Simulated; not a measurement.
# Tb4As8Cu4, r2SCAN: a self-consistent calculation at fixed positions

Program: an electronic-structure code (development build), plane waves with its own PAW datasets. The cell is a slab in vacuum. It was generated, and needn't be a real material.

## Input

Lengths are in Å, energies in eV and positions fractional. Keys for the starting density, mixing and convergence are left out.

```yaml
crystal:
  lattice:
    - [3.940214, 0.0, 0.0]
    - [-0.081993, 10.527589, 0.0]
    - [0.0, 0.0, 19.33758]
  atoms:
    - { symbol: Tb, position: [0.244901, 0.252333, 0.023942] }
    - { symbol: Tb, position: [0.249598, 0.406037, 0.225995] }
    - { symbol: Tb, position: [0.75359, 0.776351, 0.025409] }
    - { symbol: Tb, position: [0.746865, 0.916839, 0.208192] }
    - { symbol: As, position: [0.241818, 0.112778, 0.171827] }
    - { symbol: As, position: [0.279577, 0.237991, 0.357495] }
    - { symbol: As, position: [0.738788, 0.04934, 0.077324] }
    - { symbol: As, position: [0.758954, 0.186315, 0.271502] }
    - { symbol: As, position: [0.751357, 0.401728, 0.108098] }
    - { symbol: As, position: [0.746065, 0.556767, 0.291501] }
    - { symbol: As, position: [0.235664, 0.760048, 0.143505] }
    - { symbol: As, position: [0.250636, 0.891203, 0.324686] }
    - { symbol: Cu, position: [0.227136, 0.553499, 0.068887] }
    - { symbol: Cu, position: [0.233882, 0.695642, 0.277459] }
    - { symbol: Cu, position: [0.756489, 0.616538, 0.16897] }
    - { symbol: Cu, position: [0.763006, 0.75244, 0.357017] }
kpoints:
  mp_grid: { grid: [5, 2, 1], shift: [0.0, 0.5, 0.0] }
magnetization:
  spin_polarized: false
scf:
  occupations: { method: fermi_dirac }
  lower_state_search: standard
hamiltonian:
  pseudopotentials: { kind: paw }
  xc: r2scan
basis:
  ecutwfc: 500
```

## Result

- Free energy: -105252.2335 eV per cell, -6578.2646 eV per atom (its zero depends on the PAW datasets)
- Energy extrapolated to zero smearing: -105251.8945 eV per cell
- Valence electrons: 272
- k-points at the start of the run: 5
- Spin: not polarised

Electrons near each atom are the smooth valence density's integral over a sphere (radii in Å: Tb 1.40, As 1.40, Cu 1.40). The spheres may overlap, only waves up to 11 Å⁻¹ are summed, and the values aren't ionic charges.

| Atom | Electrons |
|---|---|
| Tb 1 | 16.75 |
| Tb 2 | 16.81 |
| Tb 3 | 16.74 |
| Tb 4 | 16.85 |
| As 5 | 13.97 |
| As 6 | 13.76 |
| As 7 | 14.02 |
| As 8 | 13.97 |
| As 9 | 14.16 |
| As 10 | 14.27 |
| As 11 | 14.29 |
| As 12 | 14.12 |
| Cu 13 | 18.36 |
| Cu 14 | 18.82 |
| Cu 15 | 18.65 |
| Cu 16 | 18.44 |

Long-wave Fourier components of the smooth valence density, as its integral over the cell times exp(-iG·r), in electrons:

| h k l | d, Å | Re | Im |
|---|---|---|---|
| 0 0 1 | 19.338 | 74.8 | -195 |
| 0 1 0 | 10.528 | -15.6 | 32.0 |
| 0 0 2 | 9.669 | -55.7 | -46.2 |
| 0 1 1 | 9.246 | 16.5 | 8.93 |
| 0 1 -1 | 9.246 | -39.7 | -14.6 |
| 0 1 2 | 7.121 | -1.60 | -3.67 |
| 0 1 -2 | 7.121 | 8.16 | -31.2 |
| 0 0 3 | 6.446 | 32.6 | -9.09 |
| 0 1 3 | 5.497 | 0.89 | 7.77 |
| 0 1 -3 | 5.497 | 6.57 | 4.42 |
| 0 2 0 | 5.264 | -36.7 | -18.1 |
| 0 2 1 | 5.079 | -4.40 | 9.62 |
| 0 2 -1 | 5.079 | 25.2 | -27.1 |
| 0 0 4 | 4.834 | 1.79 | -50.7 |

This state isn't known to be the ground state.
